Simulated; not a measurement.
# O6Cr2, r2SCAN with spin-orbit coupling: a self-consistent calculation at fixed positions

Program: an electronic-structure code (development build), plane waves with its own PAW datasets. The cell is strained, with displaced atoms. It was generated, and needn't be a real material.

## Input

Lengths are in Å, energies in eV and positions fractional. Keys for the starting density, mixing and convergence are left out.

```yaml
crystal:
  lattice:
    - [2.44152748, 4.32410419, 0.05441158]
    - [2.36501852, -4.28128528, -0.06949096]
    - [0.01808328, -0.08315675, -5.56063365]
  atoms:
    - { symbol: O, position: [0.15555159, 0.45973173, 0.75327558] }
    - { symbol: O, position: [0.4361312, 0.13265233, 0.25682985] }
    - { symbol: Cr, position: [0.91730283, 0.09201966, 0.75535502] }
    - { symbol: Cr, position: [0.11558449, 0.91709658, 0.25201126] }
    - { symbol: O, position: [0.90417893, 0.88981732, 0.99568848] }
    - { symbol: O, position: [0.87526068, 0.8805016, 0.47824232] }
    - { symbol: O, position: [0.66616134, 0.21531009, 0.74411506] }
    - { symbol: O, position: [0.21659294, 0.67066438, 0.25282678] }
kpoints:
  mp_grid: { grid: [4, 4, 3], shift: [0.0, 0.5, 0.0] }
magnetization:
  noncollinear: true
  spin_orbit: true
scf:
  occupations: { method: methfessel_paxton, width: 0.0295 }
hamiltonian:
  pseudopotentials: { kind: paw_fr }
  xc: r2scan
basis:
  ecutwfc: 500
```

## Result

- Free energy: -10167.1678 eV per cell, -1270.8960 eV per atom (its zero depends on the PAW datasets)
- Energy extrapolated to zero smearing: -10167.1678 eV per cell
- Valence electrons: 64
- k-points at the start of the run: 24
- Spin: spinor wavefunctions, with every site's spin moment under 0.01 μB

Electrons near each atom are the smooth valence density's integral over a sphere (radii in Å: O 0.95, Cr 1.40). The spheres may overlap, only waves up to 11 Å⁻¹ are summed, and the values aren't ionic charges.

| Atom | Electrons |
|---|---|
| O 1 | 5.71 |
| O 2 | 6.19 |
| Cr 3 | 16.70 |
| Cr 4 | 18.29 |
| O 5 | 5.91 |
| O 6 | 5.77 |
| O 7 | 5.60 |
| O 8 | 5.80 |

Long-wave Fourier components of the smooth valence density, as the integral over the cell of the density times exp(-iG·r), in electrons:

| h k l | d, Å | Re | Im |
|---|---|---|---|
| 0 0 1 | 5.559 | -0.16 | -0.59 |
| 1 -1 0 | 4.301 | 5.42 | -1.01 |
| 1 0 0 | 4.228 | 22.1 | -2.06 |
| 0 1 0 | 4.164 | 23.2 | 0.74 |
| 1 -1 -1 | 3.451 | 24.7 | -0.68 |
| 1 0 -1 | 3.379 | 18.7 | -4.86 |
| 0 1 1 | 3.365 | 17.3 | -5.33 |
| 1 -1 1 | 3.354 | -23.5 | 0.95 |
| 1 0 1 | 3.351 | -16.5 | 3.88 |
| 0 1 -1 | 3.301 | -16.7 | 4.87 |
| 0 0 2 | 2.779 | -25.8 | 2.60 |
| 2 -1 0 | 2.482 | 7.49 | 13.3 |
| 1 -2 0 | 2.443 | 8.14 | -13.1 |
| 1 1 0 | 2.403 | 16.0 | 14.1 |

This state isn't known to be the ground state.
